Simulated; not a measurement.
# Ag2Sb2Li4, r2SCAN: a self-consistent calculation at fixed positions

Program: an electronic-structure code (development build), plane waves with its own PAW datasets. The cell is a known structure type with other elements put in, at an estimated volume, with no exact symmetry. It was generated, and needn't be a real material.

## Input

Lengths are in Å, energies in eV and positions fractional. Keys for the starting density, mixing and convergence are left out.

```yaml
crystal:
  lattice:
    - [-3.22596823, 6.55168333, 3.41371039]
    - [3.25705771, 0.04487303, 3.35505481]
    - [3.34725586, 3.35914854, -0.04532512]
  atoms:
    - { symbol: Ag, position: [0.432753, 0.180934, 0.628819] }
    - { symbol: Ag, position: [0.89626, 0.72212, 0.749781] }
    - { symbol: Sb, position: [0.974276, 0.948346, 0.02415] }
    - { symbol: Sb, position: [0.47627, 0.441033, 0.992709] }
    - { symbol: Li, position: [0.114163, 0.412843, 0.283426] }
    - { symbol: Li, position: [0.660322, 0.931517, 0.221777] }
    - { symbol: Li, position: [0.265543, 0.69832, 0.606871] }
    - { symbol: Li, position: [0.731003, 0.235813, 0.4671] }
kpoints:
  mp_grid: { grid: [3, 5, 5], shift: [0.0, 0.5, 0.5] }
magnetization:
  spin_polarized: false
scf:
  occupations: { method: methfessel_paxton, width: 0.0946 }
  lower_state_search: "off"
hamiltonian:
  pseudopotentials: { kind: paw }
  xc: r2scan
basis:
  ecutwfc: 500
```

## Result

- Free energy: -29028.1916 eV per cell, -3628.5240 eV per atom (its zero depends on the PAW datasets)
- Energy extrapolated to zero smearing: -29028.1916 eV per cell
- Valence electrons: 80
- k-points at the start of the run: 38
- Spin: not polarised

Electrons near each atom are the smooth valence density's integral over a sphere (radii in Å: Ag 1.40, Sb 1.40, Li 1.40). The spheres may overlap, only waves up to 11 Å⁻¹ are summed, and the values aren't ionic charges.

| Atom | Electrons |
|---|---|
| Ag 1 | 18.24 |
| Ag 2 | 18.33 |
| Sb 3 | 13.48 |
| Sb 4 | 13.29 |
| Li 5 | 2.71 |
| Li 6 | 2.88 |
| Li 7 | 2.64 |
| Li 8 | 2.82 |

Long-wave Fourier components of the smooth valence density, as the integral over the cell of the density times exp(-iG·r), in electrons:

| h k l | d, Å | Re | Im |
|---|---|---|---|
| 1 0 0 | 7.650 | -2.08 | 4.17 |
| 1 0 1 | 4.042 | 7.08 | 3.85 |
| 0 1 0 | 4.037 | 3.54 | 0.34 |
| 0 1 1 | 3.993 | -9.26 | 9.07 |
| 0 0 1 | 3.921 | 7.61 | 21.1 |
| 1 1 1 | 3.852 | 7.79 | -12.2 |
| 2 0 0 | 3.825 | 29.2 | 27.5 |
| 1 -1 0 | 3.781 | 22.4 | -26.6 |
| 1 1 0 | 3.392 | -2.95 | 30.1 |
| 2 0 1 | 3.305 | -8.80 | 8.00 |
| 1 -1 -1 | 3.292 | -2.55 | -0.13 |
| 1 0 -1 | 3.115 | 9.80 | 4.44 |
| 2 1 1 | 3.068 | -4.11 | -2.42 |
| 2 -1 0 | 2.978 | 6.87 | 7.05 |

This state isn't known to be the ground state.
